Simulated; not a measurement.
# Ru3B2Ce, a composed functional: a self-consistent calculation at fixed positions

Program: an electronic-structure code (development build), plane waves with its own PAW datasets. The cell matches entry 1510974 of the Crystallography Open Database, at 1.000 times its volume per atom.

## Input

Lengths are in Å, energies in eV and positions fractional. Keys for the starting density, mixing and convergence are left out.

```yaml
crystal:
  lattice:
    - [5.527, 0.0, 0.0]
    - [-2.7635, 4.78652, 0.0]
    - [0.0, 0.0, 2.991]
  atoms:
    - { symbol: Ru, position: [0.5, 0.0, 0.5] }
    - { symbol: Ru, position: [0.5, 0.5, 0.5] }
    - { symbol: Ru, position: [0.0, 0.5, 0.5] }
    - { symbol: B, position: [0.3333, 0.6667, 0.0] }
    - { symbol: B, position: [0.6666, 0.3333, 0.0] }
    - { symbol: Ce, position: [0.0, 0.0, 0.0] }
kpoints:
  mp_grid: { grid: [2, 2, 4], shift: [0, 0, 0] }
magnetization:
  spin_polarized: false
scf:
  occupations: { method: fermi_dirac }
hamiltonian:
  pseudopotentials: { kind: paw }
  xc: { exchange: pbesol, correlation: pbesol, exx: { coeff: 0.261 } }
basis:
  ecutwfc: 420
```

## Result

The hybrid ran on the mesh above. Its free energy and density were then corrected to a 4×4×6 mesh, by adding the change that a PBEsol run showed between the two meshes.

- Free energy: -24332.7280 eV per cell, -4055.4547 eV per atom (its zero depends on the PAW datasets)
- Valence electrons: 66
- k-points at the start of the run: 9
- Spin: not polarised

Electrons near each atom are the smooth valence density's integral over a sphere (radii in Å: Ru 1.40, B 1.15, Ce 1.40). The spheres may overlap, only waves up to 11 Å⁻¹ are summed, and the values aren't ionic charges.

| Atom | Electrons |
|---|---|
| Ru 1 | 15.58 |
| Ru 2 | 15.58 |
| Ru 3 | 15.58 |
| B 4 | 3.16 |
| B 5 | 3.16 |
| Ce 6 | 9.35 |

Long-wave Fourier components of the smooth valence density, as its integral over the cell times exp(-iG·r), in electrons:

| h k l | d, Å | Re | Im |
|---|---|---|---|
| 1 0 0 | 4.787 | -7.30 | 0.00 |
| 1 -1 0 | 4.787 | -7.30 | 0.00 |
| 0 1 0 | 4.787 | -7.29 | 0.00 |
| 0 0 1 | 2.991 | -21.7 | 0.00 |
| 2 -1 0 | 2.764 | -2.99 | 0.00 |
| 1 1 0 | 2.764 | -2.99 | 0.00 |
| 1 -2 0 | 2.764 | -2.99 | 0.00 |
| 1 0 1 | 2.537 | 10.2 | 0.00 |
| 1 0 -1 | 2.537 | 10.2 | 0.00 |
| 1 -1 1 | 2.537 | 10.2 | 0.00 |
| 1 -1 -1 | 2.537 | 10.2 | 0.00 |
| 0 1 1 | 2.537 | 10.2 | 0.00 |
| 0 1 -1 | 2.537 | 10.2 | 0.00 |
| 2 0 0 | 2.393 | 24.2 | 0.00 |

This state isn't known to be the ground state.
